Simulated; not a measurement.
# EuPd2Sn, r2SCAN: a self-consistent calculation at fixed positions

Program: an electronic-structure code (development build), plane waves with its own PAW datasets. The cell is a known structure type with other elements put in, then strained and with its atoms displaced. It was generated, and needn't be a real material.

## Input

Lengths are in Å, energies in eV and positions fractional. Keys for the starting density, mixing and convergence are left out.

```yaml
crystal:
  lattice:
    - [-0.026363, 3.471675, 3.534238]
    - [3.48319, -0.048302, 3.556177]
    - [3.42614, 3.436565, 0.008748]
  atoms:
    - { symbol: Eu, position: [0.010285, 0.013338, 0.972972] }
    - { symbol: Pd, position: [0.203586, 0.282002, 0.288432] }
    - { symbol: Pd, position: [0.750711, 0.776125, 0.67294] }
    - { symbol: Sn, position: [0.501275, 0.552756, 0.523407] }
kpoints:
  mp_grid: { grid: [5, 5, 5], shift: [0.0, 0.0, 0.0] }
magnetization:
  spin_polarized: false
scf:
  occupations: { method: fermi_dirac }
  lower_state_search: standard
hamiltonian:
  pseudopotentials: { kind: paw }
  xc: r2scan
basis:
  ecutwfc: 500
```

## Result

- Free energy: -28785.4879 eV per cell, -7196.3720 eV per atom (its zero depends on the PAW datasets)
- Energy extrapolated to zero smearing: -28785.4170 eV per cell
- Valence electrons: 67
- k-points at the start of the run: 63
- Spin: not polarised

Electrons near each atom are the smooth valence density's integral over a sphere (radii in Å: Eu 1.40, Pd 1.40, Sn 1.40). The spheres may overlap, only waves up to 11 Å⁻¹ are summed, and the values aren't ionic charges.

| Atom | Electrons |
|---|---|
| Eu 1 | 14.77 |
| Pd 2 | 17.28 |
| Pd 3 | 17.35 |
| Sn 4 | 12.29 |

Long-wave Fourier components of the smooth valence density, as the integral over the cell of the density times exp(-iG·r), in electrons:

| h k l | d, Å | Re | Im |
|---|---|---|---|
| 0 1 0 | 4.085 | 1.85 | 2.39 |
| 1 0 0 | 4.052 | 5.95 | -0.12 |
| 1 1 1 | 4.010 | 9.49 | 5.49 |
| 0 0 1 | 3.996 | -8.15 | 2.27 |
| 1 1 0 | 3.541 | -6.44 | -3.73 |
| 1 0 1 | 3.478 | -4.68 | -6.96 |
| 0 1 1 | 3.467 | -5.17 | -1.82 |
| 1 2 1 | 2.488 | 31.4 | -7.27 |
| 0 1 -1 | 2.486 | 31.8 | -8.71 |
| 1 -1 0 | 2.485 | 32.6 | 8.51 |
| 2 1 1 | 2.477 | 32.7 | 0.90 |
| 1 0 -1 | 2.466 | 31.1 | -0.48 |
| 1 1 2 | 2.426 | 28.2 | 0.80 |
| 1 2 0 | 2.140 | 0.12 | 2.43 |

This state isn't known to be the ground state. Spin polarisation was switched off, and a magnetic state may lie much lower.
